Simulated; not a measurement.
# AlC, r2SCAN: a self-consistent calculation at fixed positions

Program: an electronic-structure code (development build), plane waves with its own PAW datasets. The cell is a known structure type with other elements put in, at an estimated volume. It was generated, and needn't be a real material.

## Input

Lengths are in Å, energies in eV and positions fractional. Keys for the starting density, mixing and convergence are left out.

```yaml
crystal:
  lattice:
    - [0.0, 2.379813, 2.379813]
    - [2.379813, 0.0, 2.379813]
    - [2.379813, 2.379813, 0.0]
  atoms:
    - { symbol: Al, position: [0.0, 0.0, 0.0] }
    - { symbol: C, position: [0.25, 0.25, 0.25] }
kpoints:
  mp_grid: { grid: [7, 7, 7], shift: [0.0, 0.0, 0.0] }
magnetization:
  spin_polarized: false
scf:
  occupations: { method: gaussian, width: 0.0263 }
  lower_state_search: "off"
hamiltonian:
  pseudopotentials: { kind: paw }
  xc: r2scan
basis:
  ecutwfc: 500
```

## Result

- Free energy: -790.8529 eV per cell, -395.4265 eV per atom (its zero depends on the PAW datasets)
- Energy extrapolated to zero smearing: -790.8529 eV per cell
- Valence electrons: 7
- k-points at the start of the run: 20
- Spin: not polarised

Electrons near each atom are the smooth valence density's integral over a sphere (radii in Å: Al 1.40, C 1.06). The spheres may overlap, only waves up to 11 Å⁻¹ are summed, and the values aren't ionic charges.

| Atom | Electrons |
|---|---|
| Al 1 | 2.55 |
| C 2 | 3.74 |

Long-wave Fourier components of the smooth valence density, as its integral over the cell times exp(-iG·r), in electrons:

| h k l | d, Å | Re | Im |
|---|---|---|---|
| 0 0 1 | 2.748 | 0.27 | -2.21 |
| 0 1 0 | 2.748 | 0.27 | -2.21 |
| 1 0 0 | 2.748 | 0.27 | -2.21 |
| 1 1 1 | 2.748 | 0.27 | 2.21 |
| 0 1 1 | 2.380 | -1.62 | 0.00 |
| 1 0 1 | 2.380 | -1.62 | 0.00 |
| 1 1 0 | 2.380 | -1.62 | 0.00 |
| 0 1 -1 | 1.683 | 0.52 | 0.00 |
| 1 0 -1 | 1.683 | 0.52 | 0.00 |
| 1 1 2 | 1.683 | 0.52 | 0.00 |
| 1 2 1 | 1.683 | 0.52 | 0.00 |
| 1 -1 0 | 1.683 | 0.52 | 0.00 |
| 2 1 1 | 1.683 | 0.52 | 0.00 |
| 0 1 2 | 1.435 | -0.13 | 0.29 |

This state isn't known to be the ground state.
